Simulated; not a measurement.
# V4Si2O8, PBE +U: a self-consistent calculation at fixed positions

Program: an electronic-structure code (development build), plane waves with its own PAW datasets. The cell is a known structure type with other elements put in, at an estimated volume. It was generated, and needn't be a real material.

## Input

Lengths are in Å, energies in eV and positions fractional. Keys for the starting density, mixing and convergence are left out.

```yaml
crystal:
  lattice:
    - [-2.90622008, 0.0, 4.88940182]
    - [2.90622008, 0.0, 4.88940182]
    - [2.90622008, 5.69266417, 0.0]
  atoms:
    - { symbol: V, position: [0.4816, 0.4816, 0.25] }
    - { symbol: V, position: [0.7684, 0.7684, 0.25] }
    - { symbol: V, position: [0.5184, 0.5184, 0.75] }
    - { symbol: V, position: [0.2316, 0.2316, 0.75] }
    - { symbol: Si, position: [0.125, 0.125, 0.25] }
    - { symbol: Si, position: [0.875, 0.875, 0.75] }
    - { symbol: O, position: [0.3229, 0.1401, 0.0976] }
    - { symbol: O, position: [0.1401, 0.3229, 0.4024] }
    - { symbol: O, position: [0.2623, 0.7747, 0.4024] }
    - { symbol: O, position: [0.7747, 0.2623, 0.0976] }
    - { symbol: O, position: [0.6771, 0.8599, 0.9024] }
    - { symbol: O, position: [0.8599, 0.6771, 0.5976] }
    - { symbol: O, position: [0.7377, 0.2253, 0.5976] }
    - { symbol: O, position: [0.2253, 0.7377, 0.9024] }
kpoints:
  mp_grid: { grid: [4, 4, 3], shift: [0.5, 0.5, 0.5] }
magnetization:
  spin_polarized: true
scf:
  occupations: { method: cold, width: 0.1359 }
hamiltonian:
  pseudopotentials: { kind: paw }
  xc: pbe
  hubbard:
    projectors: all-electron-ortho-atomic
    sites: [{ species: V, l: d, u_eff: 1.5 }, { species: O, l: p, u_eff: 6.69 }]
basis:
  ecutwfc: 420
```

## Result

- Free energy: -17447.0202 eV per cell, -1246.2157 eV per atom (its zero depends on the PAW datasets)
- Energy extrapolated to zero smearing: -17447.0202 eV per cell
- Valence electrons: 108
- k-points at the start of the run: 24 (the crystal's symmetry wasn't imposed)
- Spin: collinear
- Total spin moment of the cell: about 0.0 μB

Electrons near each atom are the smooth valence density's integral over a sphere (radii in Å: V 1.40, Si 1.40, O 0.95). The spheres may overlap, only waves up to 11 Å⁻¹ are summed, and the values aren't ionic charges. The spin moments are the program's own, from other spheres that don't overlap.

| Atom | Electrons | Spin moment, μB |
|---|---|---|
| V 1 | 12.08 | 2.03 |
| V 2 | 12.08 | -2.03 |
| V 3 | 12.08 | -2.03 |
| V 4 | 12.08 | 2.03 |
| Si 5 | 6.51 | 0.00 |
| Si 6 | 6.51 | 0.00 |
| O 7 | 5.92 | 0.02 |
| O 8 | 5.92 | 0.02 |
| O 9 | 5.92 | -0.02 |
| O 10 | 5.92 | -0.02 |
| O 11 | 5.92 | -0.02 |
| O 12 | 5.92 | -0.02 |
| O 13 | 5.92 | 0.02 |
| O 14 | 5.92 | 0.02 |

Long-wave Fourier components of the smooth valence density, as its integral over the cell times exp(-iG·r), in electrons:

| h k l | d, Å | Re | Im |
|---|---|---|---|
| 0 1 0 | 4.575 | -12.4 | 0.00 |
| 0 1 1 | 4.575 | 12.4 | 0.00 |
| 1 0 0 | 4.575 | -12.4 | 0.00 |
| 1 0 -1 | 4.575 | -12.4 | 0.00 |
| 1 1 1 | 3.709 | 0.12 | 0.00 |
| 1 1 -1 | 3.709 | -0.12 | 0.00 |
| 0 1 2 | 3.022 | -1.74 | 0.00 |
| 0 1 -1 | 3.022 | 1.74 | 0.00 |
| 1 0 1 | 3.022 | -1.74 | 0.00 |
| 1 0 -2 | 3.022 | -1.74 | 0.00 |
| 0 0 2 | 2.846 | -21.6 | 0.00 |
| 1 2 0 | 2.758 | -25.1 | 0.00 |
| 1 2 1 | 2.758 | -25.1 | 0.00 |
| 2 1 0 | 2.758 | -25.1 | 0.00 |

This state isn't known to be the ground state.
